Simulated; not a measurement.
# TaAl3, PBE: a self-consistent calculation at fixed positions

Program: an electronic-structure code (development build), plane waves with its own PAW datasets. The cell matches entry 4312726 of the Crystallography Open Database, at 1.024 times its volume per atom.

## Input

Lengths are in Å, energies in eV and positions fractional. Keys for the starting density, mixing and convergence are left out.

```yaml
crystal:
  lattice:
    - [0.0, 3.871479, 0.0]
    - [3.871479, 0.0, 0.0]
    - [1.935739, 1.935739, -4.30376]
  atoms:
    - { symbol: Ta, position: [0.5, 0.5, 0.0] }
    - { symbol: Al, position: [0.0, 0.0, 0.0] }
    - { symbol: Al, position: [0.75, 0.25, 0.5] }
    - { symbol: Al, position: [0.25, 0.75, 0.5] }
kpoints:
  mp_grid: { grid: [5, 5, 4], shift: [0.0, 0.0, 0.0] }
magnetization:
  spin_polarized: false
scf:
  occupations: { method: fermi_dirac }
  lower_state_search: "off"
hamiltonian:
  pseudopotentials: { kind: paw }
  xc: pbe
basis:
  ecutwfc: 420
```

## Result

- Free energy: -11546.0164 eV per cell, -2886.5041 eV per atom (its zero depends on the PAW datasets)
- Energy extrapolated to zero smearing: -11546.0006 eV per cell
- Valence electrons: 22
- k-points at the start of the run: 33
- Spin: not polarised

Electrons near each atom are the smooth valence density's integral over a sphere (radii in Å: Ta 1.40, Al 1.40). The spheres may overlap, only waves up to 11 Å⁻¹ are summed, and the values aren't ionic charges.

| Atom | Electrons |
|---|---|
| Ta 1 | 11.28 |
| Al 2 | 2.35 |
| Al 3 | 2.30 |
| Al 4 | 2.30 |

Long-wave Fourier components of the smooth valence density, as its integral over the cell times exp(-iG·r), in electrons:

| h k l | d, Å | Re | Im |
|---|---|---|---|
| 0 0 1 | 4.304 | 7.73 | 0.00 |
| 0 1 0 | 3.531 | -6.94 | 0.00 |
| 0 1 1 | 3.531 | -6.94 | 0.00 |
| 1 0 0 | 3.531 | -6.94 | 0.00 |
| 1 0 1 | 3.531 | -6.94 | 0.00 |
| 1 -1 0 | 2.737 | 5.51 | 0.00 |
| 1 1 1 | 2.737 | 5.51 | 0.00 |
| 1 1 0 | 2.310 | 4.50 | 0.00 |
| 1 1 2 | 2.310 | 4.50 | 0.00 |
| 1 -1 1 | 2.310 | 4.49 | 0.00 |
| 1 -1 -1 | 2.310 | 4.49 | 0.00 |
| 0 1 2 | 2.305 | -4.33 | 0.00 |
| 0 1 -1 | 2.305 | -4.32 | 0.00 |
| 1 0 2 | 2.305 | -4.33 | 0.00 |

This state isn't known to be the ground state.
